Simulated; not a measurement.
# AgO6CrBa2, r2SCAN +U: a self-consistent calculation at fixed positions

Program: an electronic-structure code (development build), plane waves with its own PAW datasets. The cell is a known structure type with other elements put in, then strained and with its atoms displaced. It was generated, and needn't be a real material.

## Input

Lengths are in Å, energies in eV and positions fractional. Keys for the starting density, mixing and convergence are left out.

```yaml
crystal:
  lattice:
    - [-0.060584, 4.036572, 4.100259]
    - [4.126465, -0.044423, 4.084098]
    - [4.081139, 3.975085, 0.000903]
  atoms:
    - { symbol: Ag, position: [0.031915, 0.978937, 0.008611] }
    - { symbol: O, position: [0.735509, 0.317381, 0.226708] }
    - { symbol: O, position: [0.27746, 0.696667, 0.267966] }
    - { symbol: O, position: [0.270488, 0.755736, 0.714871] }
    - { symbol: O, position: [0.740854, 0.270585, 0.729746] }
    - { symbol: O, position: [0.304559, 0.237231, 0.710003] }
    - { symbol: O, position: [0.727786, 0.742895, 0.273862] }
    - { symbol: Cr, position: [0.518409, 0.47901, 0.471812] }
    - { symbol: Ba, position: [0.25159, 0.231664, 0.266292] }
    - { symbol: Ba, position: [0.778472, 0.705448, 0.762442] }
kpoints:
  mp_grid: { grid: [4, 4, 4], shift: [0.0, 0.0, 0.0] }
magnetization:
  spin_polarized: true
scf:
  occupations: { method: fermi_dirac, width: 0.0165 }
hamiltonian:
  pseudopotentials: { kind: paw }
  xc: r2scan
  hubbard:
    projectors: all-electron-ortho-atomic
    sites: [{ species: Cr, l: d, u: 7.27, j: 0.75 }]
basis:
  ecutwfc: 500
```

## Result

- Free energy: -26323.7910 eV per cell, -2632.3791 eV per atom (its zero depends on the PAW datasets)
- Energy extrapolated to zero smearing: -26323.7896 eV per cell
- Valence electrons: 89
- k-points at the start of the run: 36
- Spin: collinear
- Total spin moment of the cell: about 0.9 μB

Electrons near each atom are the smooth valence density's integral over a sphere (radii in Å: Ag 1.40, O 0.95, Cr 1.40, Ba 1.40). The spheres may overlap, only waves up to 11 Å⁻¹ are summed, and the values aren't ionic charges. The spin moments are the program's own, from other spheres that don't overlap.

| Atom | Electrons | Spin moment, μB |
|---|---|---|
| Ag 1 | 18.11 | -0.10 |
| O 2 | 5.78 | -0.16 |
| O 3 | 5.74 | -0.07 |
| O 4 | 5.57 | -0.43 |
| O 5 | 5.61 | -0.17 |
| O 6 | 5.67 | -0.03 |
| O 7 | 5.60 | -0.21 |
| Cr 8 | 15.01 | 1.60 |
| Ba 9 | 7.39 | 0.00 |
| Ba 10 | 7.42 | 0.00 |

Eigenvalues of the Hubbard occupation matrices (spin up; spin down):

- Cr 8 3d: 0.34 0.38 0.47 0.94 0.98; 0.11 0.12 0.17 0.32 0.34

Long-wave Fourier components of the smooth valence density, as its integral over the cell times exp(-iG·r), in electrons:

| h k l | d, Å | Re | Im |
|---|---|---|---|
| 1 0 0 | 4.769 | 0.09 | -1.55 |
| 0 1 0 | 4.744 | -1.04 | 0.59 |
| 1 1 1 | 4.676 | 2.97 | -3.99 |
| 0 0 1 | 4.674 | 0.45 | -2.96 |
| 0 1 1 | 4.133 | 24.7 | 6.08 |
| 1 1 0 | 4.092 | 25.0 | -3.62 |
| 1 0 1 | 4.027 | 25.0 | 0.56 |
| 1 -1 0 | 2.922 | 18.3 | -9.93 |
| 1 0 -1 | 2.913 | 19.4 | -2.00 |
| 1 2 1 | 2.902 | 18.6 | 7.49 |
| 2 1 1 | 2.876 | 18.2 | -3.59 |
| 0 1 -1 | 2.864 | 17.8 | -0.76 |
| 1 1 2 | 2.848 | 17.6 | -0.36 |
| 1 -1 -1 | 2.506 | -0.22 | 1.60 |

This state isn't known to be the ground state.
